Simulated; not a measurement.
# ClPd2Er, PBE: a self-consistent calculation at fixed positions

Program: an electronic-structure code (development build), plane waves with its own PAW datasets. The cell is a known structure type with other elements put in, then strained and with its atoms displaced. It was generated, and needn't be a real material.

## Input

Lengths are in Å, energies in eV and positions fractional. Keys for the starting density, mixing and convergence are left out.

```yaml
crystal:
  lattice:
    - [-0.060473, 3.334958, 3.275777]
    - [3.358721, -0.069908, 3.285212]
    - [3.320649, 3.306322, -0.031837]
  atoms:
    - { symbol: Cl, position: [0.005157, 0.060787, 0.990603] }
    - { symbol: Pd, position: [0.243873, 0.260544, 0.212748] }
    - { symbol: Pd, position: [0.752315, 0.72879, 0.758542] }
    - { symbol: Er, position: [0.505552, 0.446453, 0.51027] }
kpoints:
  mp_grid: { grid: [5, 5, 5], shift: [0.0, 0.0, 0.0] }
magnetization:
  spin_polarized: false
scf:
  occupations: { method: fermi_dirac }
  lower_state_search: "off"
hamiltonian:
  pseudopotentials: { kind: paw }
  xc: pbe
basis:
  ecutwfc: 420
```

## Result

- Free energy: -27112.6350 eV per cell, -6778.1587 eV per atom (its zero depends on the PAW datasets)
- Energy extrapolated to zero smearing: -27112.3501 eV per cell
- Valence electrons: 65
- k-points at the start of the run: 63
- Spin: not polarised

Electrons near each atom are the smooth valence density's integral over a sphere (radii in Å: Cl 1.28, Pd 1.40, Er 1.40). The spheres may overlap, only waves up to 11 Å⁻¹ are summed, and the values aren't ionic charges.

| Atom | Electrons |
|---|---|
| Cl 1 | 6.21 |
| Pd 2 | 17.28 |
| Pd 3 | 17.24 |
| Er 4 | 20.14 |

Long-wave Fourier components of the smooth valence density, as its integral over the cell times exp(-iG·r), in electrons:

| h k l | d, Å | Re | Im |
|---|---|---|---|
| 0 1 0 | 3.901 | -14.3 | -7.34 |
| 1 0 0 | 3.886 | -11.4 | 0.44 |
| 0 0 1 | 3.844 | -8.17 | 1.71 |
| 1 1 1 | 3.795 | -13.8 | -5.71 |
| 0 1 1 | 3.369 | -6.38 | -0.17 |
| 1 0 1 | 3.354 | -5.37 | -4.01 |
| 1 1 0 | 3.296 | -6.67 | 1.92 |
| 1 -1 0 | 2.413 | 32.6 | -4.11 |
| 0 1 -1 | 2.366 | 31.3 | 2.77 |
| 1 0 -1 | 2.364 | 32.7 | -1.29 |
| 1 2 1 | 2.348 | 30.0 | 8.22 |
| 1 1 2 | 2.343 | 31.5 | 5.47 |
| 2 1 1 | 2.336 | 31.9 | 4.30 |
| 1 -1 -1 | 2.045 | -8.30 | 3.57 |

This state isn't known to be the ground state.
